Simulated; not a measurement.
# V2Zr2Ir2, a composed functional: a self-consistent calculation at fixed positions

Program: an electronic-structure code (development build), plane waves with its own PAW datasets. The cell is a known structure type with other elements put in, at an estimated volume. It was generated, and needn't be a real material.

## Input

Lengths are in Å, energies in eV and positions fractional. Keys for the starting density, mixing and convergence are left out.

```yaml
crystal:
  lattice:
    - [3.706171, 0.0, 0.0]
    - [0.0, 3.706171, 0.0]
    - [0.0, 0.0, 7.233803]
  atoms:
    - { symbol: V, position: [0.0, 0.0, 0.0] }
    - { symbol: V, position: [0.5, 0.5, 0.0] }
    - { symbol: Zr, position: [0.5, 0.0, 0.64] }
    - { symbol: Zr, position: [0.0, 0.5, 0.36] }
    - { symbol: Ir, position: [0.5, 0.0, 0.255] }
    - { symbol: Ir, position: [0.0, 0.5, 0.745] }
kpoints:
  mp_grid: { grid: [3, 3, 2], shift: [0, 0, 0] }
magnetization:
  spin_polarized: false
scf:
  occupations: { method: fermi_dirac, width: 0.0104 }
hamiltonian:
  pseudopotentials: { kind: paw }
  xc:
    exchange: pbe
    correlation: pbe
    exx: { coeff: 0.416, omega: 0.141 }
basis:
  ecutwfc: 420
```

## Result

The hybrid ran on the mesh above. Its free energy and density were then corrected to a 5×5×3 mesh, by adding the change that a PBE run showed between the two meshes.

- Free energy: -38074.1376 eV per cell, -6345.6896 eV per atom (its zero depends on the PAW datasets)
- Valence electrons: 84
- k-points at the start of the run: 6
- Spin: not polarised

Electrons near each atom are the smooth valence density's integral over a sphere (radii in Å: V 1.40, Zr 1.40, Ir 1.40). The spheres may overlap, only waves up to 11 Å⁻¹ are summed, and the values aren't ionic charges.

| Atom | Electrons |
|---|---|
| V 1 | 12.42 |
| V 2 | 12.42 |
| Zr 3 | 10.10 |
| Zr 4 | 10.10 |
| Ir 5 | 16.40 |
| Ir 6 | 16.40 |

Long-wave Fourier components of the smooth valence density, as its integral over the cell times exp(-iG·r), in electrons:

| h k l | d, Å | Re | Im |
|---|---|---|---|
| 0 0 1 | 7.234 | 9.55 | 0.00 |
| 0 0 2 | 3.617 | -7.27 | 0.00 |
| 0 1 1 | 3.299 | 0.00 | -11.8 |
| 0 1 -1 | 3.299 | 0.00 | 11.8 |
| 1 0 1 | 3.299 | 0.00 | 11.8 |
| 1 0 -1 | 3.299 | 0.00 | -11.8 |
| 1 1 0 | 2.621 | -12.3 | 0.00 |
| 1 -1 0 | 2.621 | -12.3 | 0.00 |
| 0 1 2 | 2.588 | 0.00 | -8.36 |
| 0 1 -2 | 2.588 | 0.00 | 8.36 |
| 1 0 2 | 2.588 | 0.00 | 8.36 |
| 1 0 -2 | 2.588 | 0.00 | -8.36 |
| 1 1 1 | 2.464 | 20.2 | 0.00 |
| 1 1 -1 | 2.464 | 20.2 | 0.00 |

This state isn't known to be the ground state.
